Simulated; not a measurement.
# Y2Rh2, PBE: a self-consistent calculation at fixed positions

Program: an electronic-structure code (development build), plane waves with its own PAW datasets. The cell is a known structure type with other elements put in, then strained and with its atoms displaced. It was generated, and needn't be a real material.

## Input

Lengths are in Å, energies in eV and positions fractional. Keys for the starting density, mixing and convergence are left out.

```yaml
crystal:
  lattice:
    - [4.30968, 0.024962, 0.090712]
    - [0.024962, 4.326423, 0.072503]
    - [0.085723, 0.068516, 4.057689]
  atoms:
    - { symbol: "Y", position: [0.009648, 0.492188, 0.507801] }
    - { symbol: "Y", position: [0.492031, 0.027393, 0.500809] }
    - { symbol: Rh, position: [0.011159, 0.021775, 0.003187] }
    - { symbol: Rh, position: [0.487744, 0.494301, 0.008702] }
kpoints:
  mp_grid: { grid: [4, 4, 5], shift: [0.5, 0.5, 0.0] }
magnetization:
  spin_polarized: false
scf:
  occupations: { method: fermi_dirac }
  lower_state_search: "off"
hamiltonian:
  pseudopotentials: { kind: paw }
  xc: pbe
basis:
  ecutwfc: 420
```

## Result

- Free energy: -20505.0748 eV per cell, -5126.2687 eV per atom (its zero depends on the PAW datasets)
- Energy extrapolated to zero smearing: -20505.0224 eV per cell
- Valence electrons: 56
- k-points at the start of the run: 40
- Spin: not polarised

Electrons near each atom are the smooth valence density's integral over a sphere (radii in Å: Y 1.40, Rh 1.40). The spheres may overlap, only waves up to 11 Å⁻¹ are summed, and the values aren't ionic charges.

| Atom | Electrons |
|---|---|
| Y 1 | 9.14 |
| Y 2 | 9.14 |
| Rh 3 | 16.29 |
| Rh 4 | 16.29 |

Long-wave Fourier components of the smooth valence density, as its integral over the cell times exp(-iG·r), in electrons:

| h k l | d, Å | Re | Im |
|---|---|---|---|
| 0 1 0 | 4.324 | -0.22 | -3.99 |
| 1 0 0 | 4.307 | 0.00 | -2.82 |
| 0 0 1 | 4.053 | 12.2 | -0.60 |
| 1 1 0 | 3.068 | 10.8 | -0.29 |
| 1 -1 0 | 3.036 | 11.1 | 0.58 |
| 1 0 1 | 3.015 | -0.01 | -0.38 |
| 0 1 1 | 3.008 | -0.05 | -0.54 |
| 0 1 -1 | 2.909 | 0.02 | -0.83 |
| 1 0 -1 | 2.892 | 0.07 | -1.56 |
| 1 1 1 | 2.511 | 26.0 | -2.28 |
| 1 -1 1 | 2.437 | 25.2 | 0.51 |
| 1 -1 -1 | 2.423 | 24.9 | 2.22 |
| 1 1 -1 | 2.385 | 24.3 | -0.46 |
| 0 2 0 | 2.162 | 21.1 | -2.28 |

This state isn't known to be the ground state.
